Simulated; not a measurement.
# Li2P2Rb2, a composed functional: a self-consistent calculation at fixed positions

Program: an electronic-structure code (development build), plane waves with its own PAW datasets. The cell is a known structure type with other elements put in, then strained and with its atoms displaced. It was generated, and needn't be a real material.

## Input

Lengths are in Å, energies in eV and positions fractional. Keys for the starting density, mixing and convergence are left out.

```yaml
crystal:
  lattice:
    - [4.150165, 0.076124, 0.01728]
    - [0.076124, 4.112667, -0.028195]
    - [0.032223, -0.052577, 7.845654]
  atoms:
    - { symbol: Li, position: [0.958783, 0.990726, 0.000189] }
    - { symbol: Li, position: [0.531148, 0.516714, 0.98262] }
    - { symbol: P, position: [0.974127, 0.508002, 0.175051] }
    - { symbol: P, position: [0.525048, 0.937275, 0.822373] }
    - { symbol: Rb, position: [0.005615, 0.497207, 0.643723] }
    - { symbol: Rb, position: [0.493682, 0.040071, 0.359398] }
kpoints:
  mp_grid: { grid: [3, 3, 1], shift: [0, 0, 0] }
magnetization:
  spin_polarized: false
scf:
  occupations: { method: fermi_dirac, width: 0.0352 }
hamiltonian:
  pseudopotentials: { kind: paw }
  xc:
    exchange: pbe
    correlation: pbe
    exx: { coeff: 0.458, omega: 0.192 }
basis:
  ecutwfc: 420
```

## Result

The hybrid ran on the mesh above. Its free energy and density were then corrected to a 4×5×3 mesh, by adding the change that a PBE run showed between the two meshes.

- Free energy: -8466.4840 eV per cell, -1411.0807 eV per atom (its zero depends on the PAW datasets)
- Valence electrons: 34
- k-points at the start of the run: 5
- Spin: not polarised

Electrons near each atom are the smooth valence density's integral over a sphere (radii in Å: Li 1.40, P 1.39, Rb 1.40). The spheres may overlap, only waves up to 11 Å⁻¹ are summed, and the values aren't ionic charges.

| Atom | Electrons |
|---|---|
| Li 1 | 3.06 |
| Li 2 | 3.18 |
| P 3 | 4.27 |
| P 4 | 4.37 |
| Rb 5 | 7.53 |
| Rb 6 | 7.52 |

Long-wave Fourier components of the smooth valence density, as its integral over the cell times exp(-iG·r), in electrons:

| h k l | d, Å | Re | Im |
|---|---|---|---|
| 0 0 1 | 7.845 | -0.30 | 0.44 |
| 1 0 0 | 4.148 | -0.05 | 1.57 |
| 0 1 0 | 4.110 | -0.38 | 0.18 |
| 0 0 2 | 3.922 | -1.65 | 0.49 |
| 1 0 1 | 3.680 | 0.03 | 4.74 |
| 0 1 -1 | 3.662 | 1.65 | 5.43 |
| 1 0 -1 | 3.654 | 0.13 | -1.49 |
| 0 1 1 | 3.620 | -1.77 | -1.92 |
| 1 1 0 | 2.975 | -8.07 | 0.34 |
| 1 -1 0 | 2.867 | -7.04 | -0.18 |
| 1 0 2 | 2.862 | -0.16 | -9.78 |
| 0 1 -2 | 2.857 | -0.12 | -9.25 |
| 1 0 -2 | 2.838 | 0.01 | 10.9 |
| 0 1 2 | 2.818 | 0.54 | 9.25 |

This state isn't known to be the ground state.
